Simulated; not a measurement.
# Mo10B4Si2, a composed functional: a self-consistent calculation at fixed positions

Program: an electronic-structure code (development build), plane waves with its own PAW datasets. The cell is strained, with displaced atoms. It was generated, and needn't be a real material.

## Input

Lengths are in Å, energies in eV and positions fractional. Keys for the starting density, mixing and convergence are left out.

```yaml
crystal:
  lattice:
    - [0.004047, 6.16457, -0.01592]
    - [6.14848, 0.004047, 0.005785]
    - [3.070946, 3.098942, -5.703354]
  atoms:
    - { symbol: Mo, position: [0.787599, 0.324753, 0.719292] }
    - { symbol: Mo, position: [0.364303, 0.438125, 0.714371] }
    - { symbol: Mo, position: [0.473831, 0.007805, 0.683281] }
    - { symbol: Mo, position: [0.980318, 0.803431, 0.684046] }
    - { symbol: Mo, position: [0.663361, 0.552884, 0.286894] }
    - { symbol: Mo, position: [0.218648, 0.714153, 0.286263] }
    - { symbol: Mo, position: [0.990825, 0.190722, 0.296967] }
    - { symbol: Mo, position: [0.489545, 0.922445, 0.341425] }
    - { symbol: Mo, position: [0.999694, 0.965352, 0.058018] }
    - { symbol: Mo, position: [0.47478, 0.523226, 0.990642] }
    - { symbol: B, position: [0.872946, 0.373476, 0.026314] }
    - { symbol: B, position: [0.372872, 0.066214, 0.001246] }
    - { symbol: B, position: [0.094368, 0.634815, 0.012314] }
    - { symbol: B, position: [0.575912, 0.899935, 0.975482] }
    - { symbol: Si, position: [0.234584, 0.254746, 0.481279] }
    - { symbol: Si, position: [0.73692, 0.7279, 0.513568] }
kpoints:
  mp_grid: { grid: [4, 4, 3], shift: [0.0, 0.0, 0.5] }
magnetization:
  spin_polarized: false
scf:
  occupations: { method: fermi_dirac, width: 0.0131 }
  lower_state_search: "off"
hamiltonian:
  pseudopotentials: { kind: paw }
  xc: { exchange: r2scan, correlation: pbe }
basis:
  ecutwfc: 500
```

## Result

- Free energy: -51573.1457 eV per cell, -3223.3216 eV per atom (its zero depends on the PAW datasets)
- Energy extrapolated to zero smearing: -51573.1430 eV per cell
- Valence electrons: 160
- k-points at the start of the run: 26
- Spin: not polarised

Electrons near each atom are the smooth valence density's integral over a sphere (radii in Å: Mo 1.40, B 1.15, Si 1.40). The spheres may overlap, only waves up to 11 Å⁻¹ are summed, and the values aren't ionic charges.

| Atom | Electrons |
|---|---|
| Mo 1 | 12.71 |
| Mo 2 | 12.97 |
| Mo 3 | 12.81 |
| Mo 4 | 12.63 |
| Mo 5 | 12.93 |
| Mo 6 | 13.24 |
| Mo 7 | 12.77 |
| Mo 8 | 13.04 |
| Mo 9 | 13.02 |
| Mo 10 | 12.82 |
| B 11 | 2.73 |
| B 12 | 3.46 |
| B 13 | 2.87 |
| B 14 | 3.28 |
| Si 15 | 3.84 |
| Si 16 | 4.55 |

Long-wave Fourier components of the smooth valence density, as its integral over the cell times exp(-iG·r), in electrons:

| h k l | d, Å | Re | Im |
|---|---|---|---|
| 0 0 1 | 5.698 | -2.90 | -3.33 |
| 1 0 1 | 5.434 | 0.22 | -9.64 |
| 0 1 0 | 5.415 | 0.57 | 10.0 |
| 1 0 0 | 5.410 | -8.51 | -1.50 |
| 0 1 1 | 5.407 | 7.63 | -4.91 |
| 1 1 1 | 4.356 | -7.91 | -3.33 |
| 1 -1 0 | 4.350 | 3.70 | -1.10 |
| 1 -1 1 | 3.466 | 26.5 | -0.67 |
| 1 1 2 | 3.465 | 14.8 | 1.57 |
| 1 1 0 | 3.457 | 19.8 | -6.88 |
| 1 -1 -1 | 3.450 | 2.62 | 1.71 |
| 1 0 2 | 3.241 | 1.28 | -12.5 |
| 0 1 -1 | 3.235 | -14.6 | 3.77 |
| 0 1 2 | 3.229 | 2.94 | -2.14 |

This state isn't known to be the ground state.
